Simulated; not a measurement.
# Ag2SbAs3Ce2, r2SCAN: a self-consistent calculation at fixed positions

Program: an electronic-structure code (development build), plane waves with its own PAW datasets. The cell is a crystal's, with a point defect. It was generated, and needn't be a real material.

## Input

Lengths are in Å, energies in eV and positions fractional. Keys for the starting density, mixing and convergence are left out.

```yaml
crystal:
  lattice:
    - [4.090983, 0.0542, 0.013139]
    - [0.0542, 4.127605, 0.035458]
    - [0.033917, 0.091532, 10.396899]
  atoms:
    - { symbol: Ag, position: [0.743443, 0.244114, 0.000553] }
    - { symbol: Ag, position: [0.25391, 0.747294, 0.99966] }
    - { symbol: Sb, position: [0.282315, 0.265097, 0.172458] }
    - { symbol: As, position: [0.740916, 0.733731, 0.827869] }
    - { symbol: Ce, position: [0.241024, 0.243827, 0.722404] }
    - { symbol: Ce, position: [0.740041, 0.739268, 0.272665] }
    - { symbol: As, position: [0.747336, 0.247829, 0.498053] }
    - { symbol: As, position: [0.251496, 0.741001, 0.497956] }
kpoints:
  mp_grid: { grid: [5, 4, 2], shift: [0.0, 0.0, 0.0] }
magnetization:
  spin_polarized: false
scf:
  occupations: { method: fermi_dirac }
  lower_state_search: standard
hamiltonian:
  pseudopotentials: { kind: paw }
  xc: r2scan
basis:
  ecutwfc: 500
```

## Result

- Free energy: -49486.2776 eV per cell, -6185.7847 eV per atom (its zero depends on the PAW datasets)
- Energy extrapolated to zero smearing: -49486.1066 eV per cell
- Valence electrons: 122
- k-points at the start of the run: 22
- Spin: not polarised

Electrons near each atom are the smooth valence density's integral over a sphere (radii in Å: Ag 1.40, Sb 1.40, As 1.40, Ce 1.40). The spheres may overlap, only waves up to 11 Å⁻¹ are summed, and the values aren't ionic charges.

| Atom | Electrons |
|---|---|
| Ag 1 | 18.26 |
| Ag 2 | 18.25 |
| Sb 3 | 13.45 |
| As 4 | 14.19 |
| Ce 5 | 9.27 |
| Ce 6 | 9.37 |
| As 7 | 13.98 |
| As 8 | 13.98 |

Long-wave Fourier components of the smooth valence density, as its integral over the cell times exp(-iG·r), in electrons:

| h k l | d, Å | Re | Im |
|---|---|---|---|
| 0 0 1 | 10.396 | 17.7 | -0.29 |
| 0 0 2 | 5.198 | 28.5 | 0.66 |
| 0 1 0 | 4.126 | -2.69 | 0.89 |
| 1 0 0 | 4.090 | -4.27 | 1.12 |
| 0 1 1 | 3.858 | -7.28 | 1.22 |
| 1 0 1 | 3.814 | -8.82 | 2.84 |
| 0 1 -1 | 3.812 | 6.89 | 0.17 |
| 1 0 -1 | 3.798 | 4.88 | -1.32 |
| 0 0 3 | 3.465 | -9.85 | -0.67 |
| 0 1 2 | 3.259 | -18.9 | -1.04 |
| 1 0 2 | 3.224 | -19.1 | 0.07 |
| 0 1 -2 | 3.205 | 20.8 | -0.38 |
| 1 0 -2 | 3.205 | 19.6 | -1.71 |
| 1 1 0 | 2.944 | 17.9 | 1.67 |

This state isn't known to be the ground state.
